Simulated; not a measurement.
# VSe2Na, a composed functional: a self-consistent calculation at fixed positions

Program: an electronic-structure code (development build), plane waves with its own PAW datasets. The cell is a known structure type with other elements put in, at an estimated volume. It was generated, and needn't be a real material.

## Input

Lengths are in Å, energies in eV and positions fractional. Keys for the starting density, mixing and convergence are left out.

```yaml
crystal:
  lattice:
    - [1.765057, 3.057168, 0.0]
    - [-1.765057, 3.057168, 0.0]
    - [0.0, -2.038108, 7.392214]
  atoms:
    - { symbol: V, position: [0.0, 0.0, 0.0] }
    - { symbol: Se, position: [0.61, 0.61, 0.83] }
    - { symbol: Na, position: [0.83, 0.83, 0.49] }
    - { symbol: Se, position: [0.4, 0.4, 0.2] }
kpoints:
  mp_grid: { grid: [6, 6, 3], shift: [0.5, 0.5, 0.0] }
magnetization:
  spin_polarized: false
scf:
  occupations: { method: fermi_dirac }
  lower_state_search: "off"
hamiltonian:
  pseudopotentials: { kind: paw }
  xc: { exchange: r2scan, correlation: pbe }
basis:
  ecutwfc: 500
```

## Result

- Free energy: -15364.2103 eV per cell, -3841.0526 eV per atom (its zero depends on the PAW datasets)
- Energy extrapolated to zero smearing: -15364.1594 eV per cell
- Valence electrons: 54
- k-points at the start of the run: 33
- Spin: not polarised

Electrons near each atom are the smooth valence density's integral over a sphere (radii in Å: V 1.40, Se 1.40, Na 1.40). The spheres may overlap, only waves up to 11 Å⁻¹ are summed, and the values aren't ionic charges.

| Atom | Electrons |
|---|---|
| V 1 | 12.41 |
| Se 2 | 15.37 |
| Na 3 | 8.23 |
| Se 4 | 15.27 |

Long-wave Fourier components of the smooth valence density, as the integral over the cell of the density times exp(-iG·r), in electrons:

| h k l | d, Å | Re | Im |
|---|---|---|---|
| 0 0 1 | 7.392 | 15.4 | -1.65 |
| 0 0 2 | 3.696 | -0.18 | 4.09 |
| 1 0 0 | 3.029 | -5.82 | 6.44 |
| 0 1 0 | 3.029 | -5.82 | 6.44 |
| 1 1 -1 | 3.029 | -5.82 | -6.44 |
| 1 0 -1 | 2.947 | 10.1 | -5.26 |
| 0 1 -1 | 2.947 | 10.1 | -5.26 |
| 1 1 0 | 2.947 | 10.1 | 5.26 |
| 1 0 1 | 2.677 | -12.6 | -3.53 |
| 0 1 1 | 2.677 | -12.6 | -3.53 |
| 1 1 -2 | 2.677 | -12.6 | 3.53 |
| 1 0 -2 | 2.517 | 29.5 | 7.96 |
| 0 1 -2 | 2.517 | 29.5 | 7.96 |
| 1 1 1 | 2.517 | 29.5 | -7.96 |

This state isn't known to be the ground state.
